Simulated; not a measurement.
# Yb2P2, PBE +U: a self-consistent calculation at fixed positions

Program: an electronic-structure code (development build), plane waves with its own PAW datasets. The cell is a known structure type with other elements put in, at an estimated volume. It was generated, and needn't be a real material.

## Input

Lengths are in Å, energies in eV and positions fractional. Keys for the starting density, mixing and convergence are left out.

```yaml
crystal:
  lattice:
    - [2.85961979, 2.85961979, 0.0]
    - [-2.85961979, 2.85961979, 0.0]
    - [0.0, 0.0, 5.71923957]
  atoms:
    - { symbol: Yb, position: [0.0, 0.0, 0.0], spin: 1.0 }
    - { symbol: Yb, position: [0.5, 0.5, 0.5], spin: -1.0 }
    - { symbol: P, position: [0.0, 0.0, 0.5] }
    - { symbol: P, position: [0.5, 0.5, 0.0] }
kpoints:
  mp_grid: { grid: [5, 5, 3], shift: [0.0, 0.0, 0.5] }
magnetization:
  spin_polarized: true
scf:
  occupations: { method: fermi_dirac }
hamiltonian:
  pseudopotentials: { kind: paw }
  xc: pbe
  hubbard:
    sites: [{ species: Yb, l: f, u_eff: 5.37 }]
    projectors: all-electron-ortho-atomic
basis:
  ecutwfc: 420
```

## Result

- Free energy: -29104.4351 eV per cell, -7276.1088 eV per atom (its zero depends on the PAW datasets)
- Energy extrapolated to zero smearing: -29104.3656 eV per cell
- Valence electrons: 58
- k-points at the start of the run: 38 (the crystal's symmetry wasn't imposed)
- Spin: collinear, with every site's spin moment under 0.01 μB

Electrons near each atom are the smooth valence density's integral over a sphere (radii in Å: Yb 1.40, P 1.39). The spheres may overlap, only waves up to 11 Å⁻¹ are summed, and the values aren't ionic charges.

| Atom | Electrons |
|---|---|
| Yb 1 | 22.12 |
| Yb 2 | 22.12 |
| P 3 | 4.44 |
| P 4 | 4.44 |

Long-wave Fourier components of the smooth valence density, as its integral over the cell times exp(-iG·r), in electrons:

| h k l | d, Å | Re | Im |
|---|---|---|---|
| 0 1 1 | 3.302 | 30.4 | 0.00 |
| 0 1 -1 | 3.302 | 30.4 | 0.00 |
| 1 0 1 | 3.302 | 30.4 | 0.00 |
| 1 0 -1 | 3.302 | 30.4 | 0.00 |
| 1 1 0 | 2.860 | 35.2 | 0.00 |
| 1 -1 0 | 2.860 | 35.2 | 0.00 |
| 0 0 2 | 2.860 | 35.2 | 0.00 |
| 0 2 0 | 2.022 | 24.8 | 0.00 |
| 2 0 0 | 2.022 | 24.8 | 0.00 |
| 1 1 2 | 2.022 | 24.8 | 0.00 |
| 1 1 -2 | 2.022 | 24.8 | 0.00 |
| 1 -1 2 | 2.022 | 24.8 | 0.00 |
| 1 -1 -2 | 2.022 | 24.8 | 0.00 |
| 1 2 1 | 1.724 | 20.1 | 0.00 |

This state isn't known to be the ground state.
